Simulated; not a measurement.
# Tb3InN, a composed functional: a self-consistent calculation at fixed positions

Program: an electronic-structure code (development build), plane waves with its own PAW datasets. The cell matches entry 1533893 of the Crystallography Open Database, at 0.992 times its volume per atom.

## Input

Lengths are in Å, energies in eV and positions fractional. Keys for the starting density, mixing and convergence are left out.

```yaml
crystal:
  lattice:
    - [4.800249, 0.0, 0.0]
    - [0.0, 4.800249, 0.0]
    - [0.0, 0.0, 4.800249]
  atoms:
    - { symbol: Tb, position: [0.5, 0.5, 0.0], spin: 6.0 }
    - { symbol: Tb, position: [0.0, 0.5, 0.5], spin: 6.0 }
    - { symbol: Tb, position: [0.5, 0.0, 0.5], spin: 6.0 }
    - { symbol: In, position: [0.0, 0.0, 0.0], spin: 0.0 }
    - { symbol: "N", position: [0.5, 0.5, 0.5], spin: 0.0 }
kpoints:
  mp_grid: { grid: [4, 4, 4], shift: [0, 0, 0] }
magnetization:
  spin_polarized: true
scf:
  occupations: { method: gaussian, width: 0.0276 }
hamiltonian:
  pseudopotentials: { kind: paw }
  xc:
    exchange: pbe
    correlation: pbe
    exx: { coeff: 0.449, omega: 0.148 }
basis:
  ecutwfc: 420
```

## Result

- Free energy: -35836.0035 eV per cell, -7167.2007 eV per atom (its zero depends on the PAW datasets)
- Energy extrapolated to zero smearing: -35836.0025 eV per cell
- Valence electrons: 75
- k-points at the start of the run: 10
- Spin: collinear
- Total spin moment of the cell: about 18.5 μB

Electrons near each atom are the smooth valence density's integral over a sphere (radii in Å: Tb 1.40, In 1.40, N 1.02). The spheres may overlap, only waves up to 11 Å⁻¹ are summed, and the values aren't ionic charges. The spin moments are the program's own, from other spheres that don't overlap.

| Atom | Electrons | Spin moment, μB |
|---|---|---|
| Tb 1 | 16.74 | 6.04 |
| Tb 2 | 16.74 | 6.04 |
| Tb 3 | 16.74 | 6.04 |
| In 4 | 11.58 | -0.12 |
| N 5 | 4.95 | -0.14 |

Long-wave Fourier components of the smooth valence density, as its integral over the cell times exp(-iG·r), in electrons:

| h k l | d, Å | Re | Im |
|---|---|---|---|
| 0 0 1 | 4.800 | -9.10 | 0.00 |
| 0 1 0 | 4.800 | -9.10 | 0.00 |
| 1 0 0 | 4.800 | -9.10 | 0.00 |
| 0 1 1 | 3.394 | -0.24 | 0.00 |
| 0 1 -1 | 3.394 | -0.24 | 0.00 |
| 1 0 1 | 3.394 | -0.24 | 0.00 |
| 1 0 -1 | 3.394 | -0.24 | 0.00 |
| 1 1 0 | 3.394 | -0.24 | 0.00 |
| 1 -1 0 | 3.394 | -0.24 | 0.00 |
| 1 1 1 | 2.771 | 35.9 | 0.00 |
| 1 1 -1 | 2.771 | 35.9 | 0.00 |
| 1 -1 1 | 2.771 | 35.9 | 0.00 |
| 1 -1 -1 | 2.771 | 35.9 | 0.00 |
| 0 0 2 | 2.400 | 37.0 | 0.00 |

This state isn't known to be the ground state. An open f shell has many self-consistent states, and a run often ends in a higher one.
